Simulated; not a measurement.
# Ag4Ho2, PBE +U: a self-consistent calculation at fixed positions

Program: an electronic-structure code (development build), plane waves with its own PAW datasets. The cell matches entry 1509819 of the Crystallography Open Database, at 0.976 times its volume per atom.

## Input

Lengths are in Å, energies in eV and positions fractional. Keys for the starting density, mixing and convergence are left out.

```yaml
crystal:
  lattice:
    - [-3.63972329, 3.63972329, 9.08293987]
    - [1.81986164, -1.81986164, 4.54146994]
    - [1.81986164, 1.81986164, -4.54146994]
  atoms:
    - { symbol: Ag, position: [0.163, 0.326, 0.0] }
    - { symbol: Ag, position: [0.663, 0.326, 0.0] }
    - { symbol: Ag, position: [0.337, 0.674, 0.0] }
    - { symbol: Ag, position: [0.837, 0.674, 0.0] }
    - { symbol: Ho, position: [0.0, 0.0, 0.0], spin: 4.0 }
    - { symbol: Ho, position: [0.5, 0.0, 0.0], spin: -4.0 }
kpoints:
  mp_grid: { grid: [3, 5, 7], shift: [0.0, 0.0, 0.0] }
magnetization:
  spin_polarized: true
scf:
  occupations: { method: fermi_dirac }
hamiltonian:
  pseudopotentials: { kind: paw }
  xc: pbe
  hubbard:
    projectors: all-electron-ortho-atomic
    sites: [{ species: Ho, l: f, u: 8.17, j: 0.91 }]
basis:
  ecutwfc: 420
```

## Result

- Free energy: -53003.7950 eV per cell, -8833.9658 eV per atom (its zero depends on the PAW datasets)
- Energy extrapolated to zero smearing: -53003.7558 eV per cell
- Valence electrons: 118
- k-points at the start of the run: 53
- Spin: collinear
- Total spin moment of the cell: about 0.0 μB

Electrons near each atom are the smooth valence density's integral over a sphere (radii in Å: Ag 1.40, Ho 1.40). The spheres may overlap, only waves up to 11 Å⁻¹ are summed, and the values aren't ionic charges. The spin moments are the program's own, from other spheres that don't overlap.

| Atom | Electrons | Spin moment, μB |
|---|---|---|
| Ag 1 | 18.17 | 0.00 |
| Ag 2 | 18.17 | 0.00 |
| Ag 3 | 18.17 | 0.00 |
| Ag 4 | 18.17 | 0.00 |
| Ho 5 | 18.80 | 4.06 |
| Ho 6 | 18.80 | -4.06 |

Long-wave Fourier components of the smooth valence density, as its integral over the cell times exp(-iG·r), in electrons:

| h k l | d, Å | Re | Im |
|---|---|---|---|
| 2 1 -1 | 4.542 | -2.88 | 0.00 |
| 0 1 -1 | 3.379 | 3.66 | 0.00 |
| 2 0 0 | 3.379 | 3.66 | 0.00 |
| 0 1 0 | 3.379 | 3.66 | 0.00 |
| 2 0 -1 | 3.379 | 3.66 | 0.00 |
| 0 0 1 | 2.574 | 68.1 | 0.00 |
| 2 -1 0 | 2.574 | 68.1 | 0.00 |
| 2 2 -2 | 2.328 | 61.3 | 0.00 |
| 4 1 -1 | 2.328 | 61.3 | 0.00 |
| 4 1 -2 | 2.328 | 61.3 | 0.00 |
| 2 2 -1 | 2.328 | 61.3 | 0.00 |
| 4 2 -2 | 2.271 | 8.15 | 0.00 |
| 2 1 -2 | 2.239 | -1.05 | 0.00 |
| 0 2 -1 | 2.239 | -1.05 | 0.00 |

This state isn't known to be the ground state. An open f shell has many self-consistent states, and a run often ends in a higher one.
